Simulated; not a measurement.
# RuTe2, PBE: a self-consistent calculation at fixed positions

Program: an electronic-structure code (development build), plane waves with its own PAW datasets. The cell is a known structure type with other elements put in, then strained and with its atoms displaced. It was generated, and needn't be a real material.

## Input

Lengths are in Å, energies in eV and positions fractional. Keys for the starting density, mixing and convergence are left out.

```yaml
crystal:
  lattice:
    - [3.91225, 0.030155, -0.016642]
    - [-1.93001, 3.28083, -0.098198]
    - [-0.022968, -0.169749, 5.366344]
  atoms:
    - { symbol: Ru, position: [0.997235, 0.991056, 0.991604] }
    - { symbol: Te, position: [0.33042, 0.659461, 0.245457] }
    - { symbol: Te, position: [0.666044, 0.339787, 0.74237] }
kpoints:
  mp_grid: { grid: [5, 6, 4], shift: [0.0, 0.5, 0.0] }
magnetization:
  spin_polarized: false
scf:
  occupations: { method: fermi_dirac }
  lower_state_search: "off"
hamiltonian:
  pseudopotentials: { kind: paw }
  xc: pbe
basis:
  ecutwfc: 420
```

## Result

- Free energy: -19838.5226 eV per cell, -6612.8409 eV per atom (its zero depends on the PAW datasets)
- Energy extrapolated to zero smearing: -19838.4796 eV per cell
- Valence electrons: 48
- k-points at the start of the run: 60
- Spin: not polarised

Electrons near each atom are the smooth valence density's integral over a sphere (radii in Å: Ru 1.40, Te 1.40). The spheres may overlap, only waves up to 11 Å⁻¹ are summed, and the values aren't ionic charges.

| Atom | Electrons |
|---|---|
| Ru 1 | 15.49 |
| Te 2 | 14.19 |
| Te 3 | 14.22 |

Long-wave Fourier components of the smooth valence density, as the integral over the cell of the density times exp(-iG·r), in electrons:

| h k l | d, Å | Re | Im |
|---|---|---|---|
| 0 0 1 | 5.358 | 13.2 | 0.70 |
| 1 0 0 | 3.385 | 0.56 | 0.07 |
| 1 -1 0 | 3.340 | 1.06 | -0.50 |
| 0 1 0 | 3.291 | -0.31 | 0.57 |
| 1 0 -1 | 2.914 | 25.4 | -0.76 |
| 0 1 -1 | 2.887 | -5.80 | 0.58 |
| 1 -1 1 | 2.868 | 25.2 | 0.87 |
| 1 0 1 | 2.812 | -6.16 | -0.11 |
| 1 -1 -1 | 2.802 | -6.43 | -0.38 |
| 0 1 1 | 2.728 | 23.2 | 1.55 |
| 0 0 2 | 2.679 | -8.16 | -0.37 |
| 0 1 -2 | 2.146 | 13.7 | -0.85 |
| 1 0 -2 | 2.142 | 12.6 | -0.97 |
| 1 -1 2 | 2.117 | 12.1 | 0.92 |

This state isn't known to be the ground state.
